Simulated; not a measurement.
# As2Mg2Na2, PBE: a self-consistent calculation at fixed positions

Program: an electronic-structure code (development build), plane waves with its own PAW datasets. The cell matches entry 8103917 of the Crystallography Open Database, at 1.041 times its volume per atom.

## Input

Lengths are in Å, energies in eV and positions fractional. Keys for the starting density, mixing and convergence are left out.

```yaml
crystal:
  lattice:
    - [4.476141, 0.0, 0.0]
    - [0.0, 4.476141, 0.0]
    - [0.0, 0.0, 7.225466]
  atoms:
    - { symbol: As, position: [0.25, 0.25, 0.21441] }
    - { symbol: As, position: [0.75, 0.75, 0.78559] }
    - { symbol: Mg, position: [0.75, 0.25, 0.0] }
    - { symbol: Mg, position: [0.25, 0.75, 0.0] }
    - { symbol: Na, position: [0.25, 0.25, 0.63048] }
    - { symbol: Na, position: [0.75, 0.75, 0.36952] }
kpoints:
  mp_grid: { grid: [4, 4, 3], shift: [0.5, 0.5, 0.5] }
magnetization:
  spin_polarized: false
scf:
  occupations: { method: fermi_dirac }
  lower_state_search: "off"
hamiltonian:
  pseudopotentials: { kind: paw }
  xc: pbe
basis:
  ecutwfc: 420
```

## Result

- Free energy: -16536.6037 eV per cell, -2756.1006 eV per atom (its zero depends on the PAW datasets)
- Energy extrapolated to zero smearing: -16536.6037 eV per cell
- Valence electrons: 68
- k-points at the start of the run: 6
- Spin: not polarised

Electrons near each atom are the smooth valence density's integral over a sphere (radii in Å: As 1.40, Mg 1.40, Na 1.40). The spheres may overlap, only waves up to 11 Å⁻¹ are summed, and the values aren't ionic charges.

| Atom | Electrons |
|---|---|
| As 1 | 14.08 |
| As 2 | 14.08 |
| Mg 3 | 8.98 |
| Mg 4 | 8.98 |
| Na 5 | 8.20 |
| Na 6 | 8.20 |

Long-wave Fourier components of the smooth valence density, as its integral over the cell times exp(-iG·r), in electrons:

| h k l | d, Å | Re | Im |
|---|---|---|---|
| 0 0 1 | 7.226 | 13.2 | 0.00 |
| 0 1 1 | 3.805 | -12.2 | 0.00 |
| 0 1 -1 | 3.805 | 12.2 | 0.00 |
| 1 0 1 | 3.805 | -12.2 | 0.00 |
| 1 0 -1 | 3.805 | 12.2 | 0.00 |
| 0 0 2 | 3.613 | -6.13 | 0.00 |
| 1 1 0 | 3.165 | -20.0 | 0.00 |
| 1 -1 0 | 3.165 | 20.0 | 0.00 |
| 1 1 1 | 2.899 | 18.5 | 0.00 |
| 1 1 -1 | 2.899 | 18.5 | 0.00 |
| 1 -1 1 | 2.899 | -18.5 | 0.00 |
| 1 -1 -1 | 2.899 | -18.5 | 0.00 |
| 0 1 2 | 2.811 | -21.3 | 0.00 |
| 0 1 -2 | 2.811 | 21.3 | 0.00 |

This state isn't known to be the ground state.
